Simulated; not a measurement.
# Ta3Se6, HSE06: a self-consistent calculation at fixed positions

Program: an electronic-structure code (development build), plane waves with its own PAW datasets. The cell is a known structure type with other elements put in, at an estimated volume. It was generated, and needn't be a real material.

## Input

Lengths are in Å, energies in eV and positions fractional. Keys for the starting density, mixing and convergence are left out.

```yaml
crystal:
  lattice:
    - [2.73797, 4.742299, 0.0]
    - [-2.73797, 4.742299, 0.0]
    - [0.0, 0.0, 8.449161]
  atoms:
    - { symbol: Ta, position: [0.5, 0.5, 0.5] }
    - { symbol: Ta, position: [0.5, 0.0, 0.83333] }
    - { symbol: Ta, position: [0.0, 0.5, 0.16667] }
    - { symbol: Se, position: [0.167, 0.167, 0.5] }
    - { symbol: Se, position: [0.833, 0.334, 0.83333] }
    - { symbol: Se, position: [0.666, 0.167, 0.16667] }
    - { symbol: Se, position: [0.833, 0.833, 0.5] }
    - { symbol: Se, position: [0.167, 0.666, 0.83333] }
    - { symbol: Se, position: [0.334, 0.833, 0.16667] }
kpoints:
  mp_grid: { grid: [3, 3, 1], shift: [0, 0, 0] }
magnetization:
  spin_polarized: false
scf:
  occupations: { method: gaussian, width: 0.0363 }
hamiltonian:
  pseudopotentials: { kind: paw }
  xc: hse06
basis:
  ecutwfc: 420
```

## Result

The hybrid ran on the mesh above. Its free energy and density were then corrected to a 4×4×2 mesh, by adding the change that a PBE run showed between the two meshes.

- Free energy: -62615.2746 eV per cell, -6957.2527 eV per atom (its zero depends on the PAW datasets)
- Valence electrons: 135
- k-points at the start of the run: 3
- Spin: not polarised

Electrons near each atom are the smooth valence density's integral over a sphere (radii in Å: Ta 1.40, Se 1.40). The spheres may overlap, only waves up to 11 Å⁻¹ are summed, and the values aren't ionic charges.

| Atom | Electrons |
|---|---|
| Ta 1 | 10.47 |
| Ta 2 | 10.47 |
| Ta 3 | 10.47 |
| Se 4 | 14.78 |
| Se 5 | 14.77 |
| Se 6 | 14.77 |
| Se 7 | 14.78 |
| Se 8 | 14.77 |
| Se 9 | 14.77 |

Long-wave Fourier components of the smooth valence density, as its integral over the cell times exp(-iG·r), in electrons:

| h k l | d, Å | Re | Im |
|---|---|---|---|
| 0 1 0 | 4.742 | 3.89 | 0.00 |
| 1 0 0 | 4.742 | 3.89 | 0.00 |
| 1 1 0 | 4.742 | 3.89 | 0.00 |
| 0 1 1 | 4.135 | -4.28 | -7.41 |
| 0 1 -1 | 4.135 | -4.28 | 7.41 |
| 1 0 1 | 4.135 | -4.28 | 7.41 |
| 1 0 -1 | 4.135 | -4.28 | -7.41 |
| 1 1 1 | 4.135 | 8.56 | 0.00 |
| 1 1 -1 | 4.135 | 8.56 | 0.00 |
| 0 1 2 | 3.154 | 4.48 | -7.75 |
| 0 1 -2 | 3.154 | 4.48 | 7.75 |
| 1 0 2 | 3.154 | 4.48 | 7.75 |
| 1 0 -2 | 3.154 | 4.48 | -7.75 |
| 1 1 2 | 3.154 | -8.96 | 0.00 |

This state isn't known to be the ground state.
